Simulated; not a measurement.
# La6HgSn, PBE: a self-consistent calculation at fixed positions

Program: an electronic-structure code (development build), plane waves with its own PAW datasets. The cell is a known structure type with other elements put in, at an estimated volume. It was generated, and needn't be a real material.

## Input

Lengths are in Å, energies in eV and positions fractional. Keys for the starting density, mixing and convergence are left out.

```yaml
crystal:
  lattice:
    - [7.007967, 0.0, 0.0]
    - [-3.503983, 6.069082, 0.0]
    - [0.0, -4.04605, 6.29455]
  atoms:
    - { symbol: La, position: [0.421, 0.23, 0.249] }
    - { symbol: La, position: [0.019, 0.44, 0.249] }
    - { symbol: La, position: [0.809, 0.828, 0.249] }
    - { symbol: La, position: [0.579, 0.77, 0.751] }
    - { symbol: La, position: [0.981, 0.56, 0.751] }
    - { symbol: La, position: [0.191, 0.172, 0.751] }
    - { symbol: Hg, position: [0.5, 0.0, 0.5] }
    - { symbol: Sn, position: [0.0, 0.0, 0.0] }
kpoints:
  mp_grid: { grid: [3, 4, 3], shift: [0.5, 0.5, 0.5] }
magnetization:
  spin_polarized: false
scf:
  occupations: { method: cold, width: 0.0135 }
  lower_state_search: "off"
hamiltonian:
  pseudopotentials: { kind: paw }
  xc: pbe
basis:
  ecutwfc: 420
```

## Result

- Free energy: -57333.7078 eV per cell, -7166.7135 eV per atom (its zero depends on the PAW datasets)
- Energy extrapolated to zero smearing: -57333.7079 eV per cell
- Valence electrons: 100
- k-points at the start of the run: 18
- Spin: not polarised

Electrons near each atom are the smooth valence density's integral over a sphere (radii in Å: La 1.40, Hg 1.40, Sn 1.40). The spheres may overlap, only waves up to 11 Å⁻¹ are summed, and the values aren't ionic charges.

| Atom | Electrons |
|---|---|
| La 1 | 8.36 |
| La 2 | 8.36 |
| La 3 | 8.36 |
| La 4 | 8.36 |
| La 5 | 8.36 |
| La 6 | 8.36 |
| Hg 7 | 18.67 |
| Sn 8 | 13.23 |

Long-wave Fourier components of the smooth valence density, as its integral over the cell times exp(-iG·r), in electrons:

| h k l | d, Å | Re | Im |
|---|---|---|---|
| 0 0 1 | 6.295 | -5.22 | 0.00 |
| 0 1 -1 | 5.778 | 2.22 | 0.00 |
| 1 0 0 | 5.778 | 2.22 | 0.00 |
| 1 -1 0 | 5.778 | 2.22 | 0.00 |
| 0 1 0 | 5.105 | 23.4 | 0.00 |
| 1 0 -1 | 5.105 | 23.4 | 0.00 |
| 1 -1 1 | 5.105 | 23.4 | 0.00 |
| 1 0 1 | 3.726 | 27.9 | 0.00 |
| 1 -1 -1 | 3.726 | 27.9 | 0.00 |
| 0 1 -2 | 3.726 | 27.9 | 0.00 |
| 1 1 -1 | 3.504 | 10.0 | 0.00 |
| 1 -2 1 | 3.504 | 10.0 | 0.00 |
| 2 -1 0 | 3.504 | 9.99 | 0.00 |
| 0 1 1 | 3.207 | -8.64 | 0.00 |

This state isn't known to be the ground state.
